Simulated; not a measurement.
# Ba2Ni2F8, a composed functional: a self-consistent calculation at fixed positions

Program: an electronic-structure code (development build), plane waves with its own PAW datasets. The cell is a slab in vacuum. It was generated, and needn't be a real material.

## Input

Lengths are in Å, energies in eV and positions fractional. Keys for the starting density, mixing and convergence are left out.

```yaml
crystal:
  lattice:
    - [5.700102, 0.0, 0.0]
    - [0.140067, 7.567262, 0.0]
    - [0.0, 0.0, 20.48141595]
  atoms:
    - { symbol: Ba, position: [0.781967, 0.717324, 0.43746553] }
    - { symbol: Ba, position: [0.245483, 0.422101, 0.57455652] }
    - { symbol: Ni, position: [0.708841, 0.227929, 0.48397239] }
    - { symbol: Ni, position: [0.234798, 0.9275, 0.51839774] }
    - { symbol: F, position: [0.519478, 0.44134, 0.4634275] }
    - { symbol: F, position: [0.026387, 0.711692, 0.54663431] }
    - { symbol: F, position: [0.981847, 0.392086, 0.47036393] }
    - { symbol: F, position: [0.493907, 0.74473, 0.52830584] }
    - { symbol: F, position: [0.909047, 0.027376, 0.51575941] }
    - { symbol: F, position: [0.421325, 0.11154, 0.490609] }
    - { symbol: F, position: [0.696818, 0.282688, 0.58498963] }
    - { symbol: F, position: [0.185953, 0.836463, 0.41501037] }
kpoints:
  mp_grid: { grid: [3, 3, 1], shift: [0.5, 0.0, 0.0] }
magnetization:
  spin_polarized: false
scf:
  occupations: { method: fermi_dirac }
  lower_state_search: "off"
hamiltonian:
  pseudopotentials: { kind: paw }
  xc: { exchange: { slater: 0.69, rpw86: 0.31 }, correlation: lyp }
efield:
  axis: 3
  dipole_correction: true
  amplitude: -0.208
basis:
  ecutwfc: 420
```

## Result

- Free energy: -29529.8595 eV per cell, -2460.8216 eV per atom (its zero depends on the PAW datasets)
- Energy extrapolated to zero smearing: -29529.6714 eV per cell
- Valence electrons: 112
- k-points at the start of the run: 5
- Spin: not polarised

Electrons near each atom are the smooth valence density's integral over a sphere (radii in Å: Ba 1.40, Ni 1.38, F 0.96). The spheres may overlap, only waves up to 11 Å⁻¹ are summed, and the values aren't ionic charges.

| Atom | Electrons |
|---|---|
| Ba 1 | 7.31 |
| Ba 2 | 7.25 |
| Ni 3 | 17.65 |
| Ni 4 | 17.54 |
| F 5 | 6.63 |
| F 6 | 6.64 |
| F 7 | 6.63 |
| F 8 | 6.64 |
| F 9 | 6.63 |
| F 10 | 6.68 |
| F 11 | 6.61 |
| F 12 | 6.61 |

Long-wave Fourier components of the smooth valence density, as its integral over the cell times exp(-iG·r), in electrons:

| h k l | d, Å | Re | Im |
|---|---|---|---|
| 0 0 1 | 20.481 | -106 | 1.58 |
| 0 0 2 | 10.241 | 90.8 | -2.61 |
| 0 1 0 | 7.567 | 9.46 | -4.87 |
| 0 1 1 | 7.098 | -6.47 | 4.02 |
| 0 1 -1 | 7.098 | -13.9 | 6.30 |
| 0 0 3 | 6.827 | -69.8 | 2.81 |
| 0 1 2 | 6.086 | 7.40 | -5.05 |
| 0 1 -2 | 6.086 | 16.9 | -6.90 |
| 1 0 0 | 5.699 | -0.90 | 0.24 |
| 1 0 1 | 5.490 | 3.67 | -0.91 |
| 1 0 -1 | 5.490 | -1.23 | -0.03 |
| 0 0 4 | 5.120 | 48.4 | -2.27 |
| 0 1 3 | 5.069 | -13.2 | 8.60 |
| 0 1 -3 | 5.069 | -16.1 | 5.81 |

This state isn't known to be the ground state.
